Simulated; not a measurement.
# Bi2Mo2O8, a composed functional: a self-consistent calculation at fixed positions

Program: an electronic-structure code (development build), plane waves with its own PAW datasets. The cell is a known structure type with other elements put in, at an estimated volume. It was generated, and needn't be a real material.

## Input

Lengths are in Å, energies in eV and positions fractional. Keys for the starting density, mixing and convergence are left out.

```yaml
crystal:
  lattice:
    - [0.0, 5.42524552, 0.0]
    - [5.42524552, 0.0, 0.0]
    - [2.71262276, 2.71262276, -6.0466131]
  atoms:
    - { symbol: Bi, position: [0.875, 0.625, 0.75] }
    - { symbol: Bi, position: [0.125, 0.375, 0.25] }
    - { symbol: Mo, position: [0.375, 0.125, 0.75] }
    - { symbol: Mo, position: [0.625, 0.875, 0.25] }
    - { symbol: O, position: [0.1573, 0.2791, 0.9122] }
    - { symbol: O, position: [0.7791, 0.9305, 0.4122] }
    - { symbol: O, position: [0.4305, 0.8087, 0.9122] }
    - { symbol: O, position: [0.3087, 0.6573, 0.4122] }
    - { symbol: O, position: [0.8427, 0.7209, 0.0878] }
    - { symbol: O, position: [0.2209, 0.0695, 0.5878] }
    - { symbol: O, position: [0.5695, 0.1913, 0.0878] }
    - { symbol: O, position: [0.6913, 0.3427, 0.5878] }
kpoints:
  mp_grid: { grid: [4, 4, 3], shift: [0.0, 0.0, 0.5] }
magnetization:
  spin_polarized: false
scf:
  occupations: { method: fermi_dirac }
  lower_state_search: "off"
hamiltonian:
  pseudopotentials: { kind: paw }
  xc: { exchange: r2scan, correlation: pbe }
basis:
  ecutwfc: 500
```

## Result

- Free energy: -39300.0514 eV per cell, -3275.0043 eV per atom (its zero depends on the PAW datasets)
- Energy extrapolated to zero smearing: -39299.9592 eV per cell
- Valence electrons: 106
- k-points at the start of the run: 26
- Spin: not polarised

Electrons near each atom are the smooth valence density's integral over a sphere (radii in Å: Bi 1.40, Mo 1.40, O 0.95). The spheres may overlap, only waves up to 11 Å⁻¹ are summed, and the values aren't ionic charges.

| Atom | Electrons |
|---|---|
| Bi 1 | 12.37 |
| Bi 2 | 12.37 |
| Mo 3 | 14.39 |
| Mo 4 | 14.39 |
| O 5 | 5.77 |
| O 6 | 5.77 |
| O 7 | 5.77 |
| O 8 | 5.77 |
| O 9 | 5.77 |
| O 10 | 5.77 |
| O 11 | 5.77 |
| O 12 | 5.77 |

Long-wave Fourier components of the smooth valence density, as its integral over the cell times exp(-iG·r), in electrons:

| h k l | d, Å | Re | Im |
|---|---|---|---|
| 0 1 0 | 4.950 | 5.08 | 0.00 |
| 0 1 1 | 4.950 | 5.08 | 0.00 |
| 1 0 0 | 4.950 | -5.08 | 0.00 |
| 1 0 1 | 4.950 | 5.08 | 0.00 |
| 1 1 0 | 3.239 | -34.1 | 0.00 |
| 1 1 2 | 3.239 | 34.1 | 0.00 |
| 1 -1 1 | 3.239 | 34.1 | 0.00 |
| 1 -1 -1 | 3.239 | -34.1 | 0.00 |
| 0 1 2 | 3.236 | -7.39 | 0.00 |
| 0 1 -1 | 3.236 | -7.39 | 0.00 |
| 1 0 2 | 3.236 | 7.39 | 0.00 |
| 1 0 -1 | 3.236 | -7.39 | 0.00 |
| 0 0 2 | 3.023 | -14.6 | 0.00 |
| 0 2 1 | 2.713 | 8.72 | 0.00 |

This state isn't known to be the ground state.
